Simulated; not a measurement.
# Fe2, LDA: a self-consistent calculation at fixed positions

Program: an electronic-structure code (development build), plane waves with its own PAW datasets. The cell is a known structure type with other elements put in, at an estimated volume. It was generated, and needn't be a real material.

## Input

Lengths are in Å, energies in eV and positions fractional. Keys for the starting density, mixing and convergence are left out.

```yaml
crystal:
  lattice:
    - [2.65628549, -0.02570025, 0.06841248]
    - [-1.26487578, 2.14129835, -0.03984327]
    - [0.1273109, 0.02074573, 4.04815265]
  atoms:
    - { symbol: Fe, position: [0.339462916, 0.645839768, 0.241049687], spin: 2.98, spin_axis: [0.0, 0.0, 1.0] }
    - { symbol: Fe, position: [0.663177891, 0.381602597, 0.733694764], spin: 2.98, spin_axis: [0.86603, 0.0, 0.5] }
kpoints:
  mp_grid: { grid: [8, 8, 5], shift: [0.0, 0.5, 0.5] }
magnetization:
  noncollinear: true
  spin_orbit: false
scf:
  occupations: { method: fermi_dirac, width: 0.1352 }
hamiltonian:
  pseudopotentials: { kind: paw }
  xc: lda
basis:
  ecutwfc: 420
```

## Result

The moments were held by a constraint that the input above leaves out: spin_locking {"lock_directions": true}.

- Free energy: -8839.5784 eV per cell, -4419.7892 eV per atom (its zero depends on the PAW datasets)
- Energy extrapolated to zero smearing: -8839.4639 eV per cell
- Valence electrons: 32
- k-points at the start of the run: 160
- Spin: spinor wavefunctions, with every site's spin moment under 0.01 μB

Electrons near each atom are the smooth valence density's integral over a sphere (radii in Å: Fe 1.40). The spheres may overlap, only waves up to 11 Å⁻¹ are summed, and the values aren't ionic charges.

| Atom | Electrons |
|---|---|
| Fe 1 | 16.04 |
| Fe 2 | 16.04 |

Long-wave Fourier components of the smooth valence density, as its integral over the cell times exp(-iG·r), in electrons:

| h k l | d, Å | Re | Im |
|---|---|---|---|
| 0 0 1 | 4.044 | -0.61 | -0.05 |
| 1 0 0 | 2.272 | -9.87 | 0.08 |
| 1 -1 0 | 2.232 | -5.01 | -0.39 |
| 0 1 0 | 2.129 | -11.9 | 1.03 |
| 1 0 1 | 2.024 | -14.1 | -1.00 |
| 0 0 2 | 2.022 | -16.6 | -2.65 |
| 1 -1 1 | 1.994 | 15.9 | 2.52 |
| 1 0 -1 | 1.940 | 13.9 | -1.22 |
| 1 -1 -1 | 1.916 | -15.2 | 0.02 |
| 0 1 1 | 1.886 | 11.8 | -0.08 |
| 0 1 -1 | 1.882 | -11.1 | 1.86 |
| 1 0 2 | 1.549 | 6.89 | 1.04 |
| 1 -1 2 | 1.534 | 2.72 | 0.66 |
| 1 0 -2 | 1.474 | 5.50 | -0.93 |
